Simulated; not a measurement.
# CuEuO2, a composed functional: a self-consistent calculation at fixed positions

Program: an electronic-structure code (development build), plane waves with its own PAW datasets. The cell is strained, with displaced atoms. It was generated, and needn't be a real material.

## Input

Lengths are in Å, energies in eV and positions fractional. Keys for the starting density, mixing and convergence are left out.

```yaml
crystal:
  lattice:
    - [1.797115, 3.144575, 0.016645]
    - [-1.833072, 3.165335, 0.017789]
    - [0.010193, -2.072141, 5.697668]
  atoms:
    - { symbol: Cu, position: [0.932757, 0.982948, 0.974921], spin: 1.0 }
    - { symbol: Eu, position: [0.486107, 0.505744, 0.514096], spin: 7.0 }
    - { symbol: O, position: [0.125699, 0.150218, 0.313723] }
    - { symbol: O, position: [0.880211, 0.920511, 0.714533] }
kpoints:
  mp_grid: { grid: [6, 6, 3], shift: [0, 0, 0] }
magnetization:
  spin_polarized: true
scf:
  occupations: { method: fermi_dirac }
hamiltonian:
  pseudopotentials: { kind: paw }
  xc: { preset: r2scan0, exx: 0.159 }
basis:
  ecutwfc: 500
```

## Result

- Free energy: -16546.8847 eV per cell, -4136.7212 eV per atom (its zero depends on the PAW datasets)
- Energy extrapolated to zero smearing: -16546.8846 eV per cell
- Valence electrons: 48
- k-points at the start of the run: 56
- Spin: collinear
- Total spin moment of the cell: about 6.0 μB

Electrons near each atom are the smooth valence density's integral over a sphere (radii in Å: Cu 1.40, Eu 1.40, O 0.95). The spheres may overlap, only waves up to 11 Å⁻¹ are summed, and the values aren't ionic charges. The spin moments are the program's own, from other spheres that don't overlap.

| Atom | Electrons | Spin moment, μB |
|---|---|---|
| Cu 1 | 20.05 | -0.04 |
| Eu 2 | 14.69 | 5.92 |
| O 3 | 5.72 | -0.06 |
| O 4 | 6.08 | -0.05 |

Long-wave Fourier components of the smooth valence density, as its integral over the cell times exp(-iG·r), in electrons:

| h k l | d, Å | Re | Im |
|---|---|---|---|
| 0 0 1 | 5.709 | -0.09 | 4.26 |
| 0 1 0 | 3.113 | 11.7 | 0.40 |
| 1 1 -1 | 3.096 | 12.5 | 2.67 |
| 1 0 0 | 3.083 | 10.3 | 5.05 |
| 1 1 0 | 2.971 | 22.6 | 7.60 |
| 0 1 -1 | 2.961 | 27.4 | -0.72 |
| 1 0 -1 | 2.936 | 27.1 | 5.68 |
| 0 0 2 | 2.854 | 15.6 | 4.11 |
| 0 1 1 | 2.551 | 14.4 | 4.65 |
| 1 0 1 | 2.533 | 12.2 | 8.10 |
| 1 1 -2 | 2.527 | 15.7 | 4.99 |
| 1 1 1 | 2.333 | -4.35 | 10.8 |
| 0 1 -2 | 2.317 | -2.12 | -3.34 |
| 1 0 -2 | 2.305 | -1.56 | -1.70 |

This state isn't known to be the ground state.
